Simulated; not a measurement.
# SbY, PBE: a self-consistent calculation at fixed positions

Program: an electronic-structure code (development build), plane waves with its own PAW datasets. The cell matches entry 1539216 of the Crystallography Open Database, at 1.045 times its volume per atom.

## Input

Lengths are in Å, energies in eV and positions fractional. Keys for the starting density, mixing and convergence are left out.

```yaml
crystal:
  lattice:
    - [0.0, 3.127637, 3.127637]
    - [3.127637, 0.0, 3.127637]
    - [3.127637, 3.127637, 0.0]
  atoms:
    - { symbol: Sb, position: [0.0, 0.0, 0.0] }
    - { symbol: "Y", position: [0.5, 0.5, 0.5] }
kpoints:
  mp_grid: { grid: [5, 5, 5], shift: [0.0, 0.0, 0.0] }
magnetization:
  spin_polarized: false
scf:
  occupations: { method: fermi_dirac }
  lower_state_search: "off"
hamiltonian:
  pseudopotentials: { kind: paw }
  xc: pbe
basis:
  ecutwfc: 420
```

## Result

- Free energy: -10335.5084 eV per cell, -5167.7542 eV per atom (its zero depends on the PAW datasets)
- Energy extrapolated to zero smearing: -10335.5017 eV per cell
- Valence electrons: 26
- k-points at the start of the run: 10
- Spin: not polarised

Electrons near each atom are the smooth valence density's integral over a sphere (radii in Å: Sb 1.40, Y 1.40). The spheres may overlap, only waves up to 11 Å⁻¹ are summed, and the values aren't ionic charges.

| Atom | Electrons |
|---|---|
| Sb 1 | 13.28 |
| Y 2 | 8.79 |

Long-wave Fourier components of the smooth valence density, as its integral over the cell times exp(-iG·r), in electrons:

| h k l | d, Å | Re | Im |
|---|---|---|---|
| 0 0 1 | 3.611 | 4.01 | 0.00 |
| 0 1 0 | 3.611 | 4.01 | 0.00 |
| 1 0 0 | 3.611 | 4.01 | 0.00 |
| 1 1 1 | 3.611 | 4.01 | 0.00 |
| 0 1 1 | 3.128 | 14.6 | 0.00 |
| 1 0 1 | 3.128 | 14.6 | 0.00 |
| 1 1 0 | 3.128 | 14.6 | 0.00 |
| 0 1 -1 | 2.212 | 9.97 | 0.00 |
| 1 0 -1 | 2.212 | 9.97 | 0.00 |
| 1 1 2 | 2.212 | 9.97 | 0.00 |
| 1 -1 0 | 2.212 | 9.97 | 0.00 |
| 1 2 1 | 2.212 | 9.97 | 0.00 |
| 2 1 1 | 2.212 | 9.97 | 0.00 |
| 0 1 2 | 1.886 | 2.82 | 0.00 |

This state isn't known to be the ground state.
